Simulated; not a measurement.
# Rh4Lu4Si4, PBE: a self-consistent calculation at fixed positions

Program: an electronic-structure code (development build), plane waves with its own PAW datasets. The cell matches entry 1521567 of the Crystallography Open Database, at 1.002 times its volume per atom.

## Input

Lengths are in Å, energies in eV and positions fractional. Keys for the starting density, mixing and convergence are left out.

```yaml
crystal:
  lattice:
    - [6.696254, 0.0, 0.0]
    - [0.0, 4.149256, 0.0]
    - [0.0, 0.0, 7.370783]
  atoms:
    - { symbol: Rh, position: [0.165, 0.25, 0.564] }
    - { symbol: Rh, position: [0.335, 0.75, 0.064] }
    - { symbol: Rh, position: [0.665, 0.25, 0.936] }
    - { symbol: Rh, position: [0.835, 0.75, 0.436] }
    - { symbol: Lu, position: [0.506, 0.25, 0.308] }
    - { symbol: Lu, position: [0.994, 0.75, 0.808] }
    - { symbol: Lu, position: [0.006, 0.25, 0.192] }
    - { symbol: Lu, position: [0.494, 0.75, 0.692] }
    - { symbol: Si, position: [0.789, 0.25, 0.601] }
    - { symbol: Si, position: [0.711, 0.75, 0.101] }
    - { symbol: Si, position: [0.289, 0.25, 0.899] }
    - { symbol: Si, position: [0.211, 0.75, 0.399] }
kpoints:
  mp_grid: { grid: [3, 4, 3], shift: [0.0, 0.0, 0.0] }
magnetization:
  spin_polarized: false
scf:
  occupations: { method: fermi_dirac }
  lower_state_search: "off"
hamiltonian:
  pseudopotentials: { kind: paw }
  xc: pbe
basis:
  ecutwfc: 420
```

## Result

- Free energy: -87097.1052 eV per cell, -7258.0921 eV per atom (its zero depends on the PAW datasets)
- Energy extrapolated to zero smearing: -87097.0104 eV per cell
- Valence electrons: 184
- k-points at the start of the run: 12
- Spin: not polarised

Electrons near each atom are the smooth valence density's integral over a sphere (radii in Å: Rh 1.40, Lu 1.40, Si 1.40). The spheres may overlap, only waves up to 11 Å⁻¹ are summed, and the values aren't ionic charges.

| Atom | Electrons |
|---|---|
| Rh 1 | 16.49 |
| Rh 2 | 16.49 |
| Rh 3 | 16.49 |
| Rh 4 | 16.49 |
| Lu 5 | 23.00 |
| Lu 6 | 23.00 |
| Lu 7 | 23.00 |
| Lu 8 | 23.00 |
| Si 9 | 3.69 |
| Si 10 | 3.69 |
| Si 11 | 3.69 |
| Si 12 | 3.69 |

Long-wave Fourier components of the smooth valence density, as its integral over the cell times exp(-iG·r), in electrons:

| h k l | d, Å | Re | Im |
|---|---|---|---|
| 1 0 1 | 4.956 | 1.73 | 0.00 |
| 1 0 -1 | 4.956 | 1.73 | 0.00 |
| 0 0 2 | 3.685 | -20.5 | 0.00 |
| 0 1 1 | 3.616 | -47.6 | 0.00 |
| 0 1 -1 | 3.616 | 47.6 | 0.00 |
| 2 0 0 | 3.348 | 45.1 | 0.00 |
| 1 0 2 | 3.229 | -25.0 | 0.00 |
| 1 0 -2 | 3.229 | 25.0 | 0.00 |
| 1 1 1 | 3.182 | 30.8 | 0.00 |
| 1 1 -1 | 3.182 | 30.8 | 0.00 |
| 1 -1 1 | 3.182 | -30.8 | 0.00 |
| 1 -1 -1 | 3.182 | -30.8 | 0.00 |
| 2 0 1 | 3.048 | 8.70 | 0.00 |
| 2 0 -1 | 3.048 | -8.70 | 0.00 |

This state isn't known to be the ground state.
